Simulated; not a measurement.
# PbZnLi2, a composed functional: a self-consistent calculation at fixed positions

Program: an electronic-structure code (development build), plane waves with its own PAW datasets. The cell is a known structure type with other elements put in, then strained and with its atoms displaced. It was generated, and needn't be a real material.

## Input

Lengths are in Å, energies in eV and positions fractional. Keys for the starting density, mixing and convergence are left out.

```yaml
crystal:
  lattice:
    - [-0.157157, 3.362037, 3.311731]
    - [3.117988, -0.020687, 3.175261]
    - [3.041945, 3.149524, 0.055356]
  atoms:
    - { symbol: Pb, position: [0.502579, 0.47169, 0.549606] }
    - { symbol: Zn, position: [0.992449, 0.990011, 0.060879] }
    - { symbol: Li, position: [0.215908, 0.278794, 0.250458] }
    - { symbol: Li, position: [0.771619, 0.778721, 0.699131] }
kpoints:
  mp_grid: { grid: [3, 3, 3], shift: [0, 0, 0] }
magnetization:
  spin_polarized: false
scf:
  occupations: { method: fermi_dirac }
hamiltonian:
  pseudopotentials: { kind: paw }
  xc: { preset: r2scan0, exx: 0.302 }
basis:
  ecutwfc: 500
```

## Result

The hybrid ran on the mesh above. Its free energy and density were then corrected to a 5×5×5 mesh, by adding the change that an r2SCAN run showed between the two meshes.

- Free energy: -15652.3004 eV per cell, -3913.0751 eV per atom (its zero depends on the PAW datasets)
- Valence electrons: 32
- k-points at the start of the run: 14
- Spin: not polarised

Electrons near each atom are the smooth valence density's integral over a sphere (radii in Å: Pb 1.40, Zn 1.40, Li 1.40). The spheres may overlap, only waves up to 11 Å⁻¹ are summed, and the values aren't ionic charges.

| Atom | Electrons |
|---|---|
| Pb 1 | 12.19 |
| Zn 2 | 11.14 |
| Li 3 | 2.97 |
| Li 4 | 2.99 |

Long-wave Fourier components of the smooth valence density, as its integral over the cell times exp(-iG·r), in electrons:

| h k l | d, Å | Re | Im |
|---|---|---|---|
| 1 0 0 | 3.903 | 0.86 | 0.64 |
| 0 1 0 | 3.691 | 0.40 | -1.01 |
| 1 1 1 | 3.656 | 0.01 | -1.17 |
| 0 0 1 | 3.577 | -0.54 | -0.86 |
| 1 0 1 | 3.256 | 12.2 | -6.34 |
| 1 1 0 | 3.211 | 12.9 | 2.82 |
| 0 1 1 | 3.152 | 12.3 | -3.72 |
| 2 1 1 | 2.355 | 15.6 | -2.35 |
| 1 -1 0 | 2.350 | 15.7 | -0.47 |
| 1 0 -1 | 2.275 | 14.3 | 4.13 |
| 1 2 1 | 2.225 | 14.9 | -1.82 |
| 0 1 -1 | 2.223 | 13.6 | 4.38 |
| 1 1 2 | 2.188 | 12.9 | -5.88 |
| 2 0 1 | 2.033 | 1.61 | -0.50 |

This state isn't known to be the ground state.
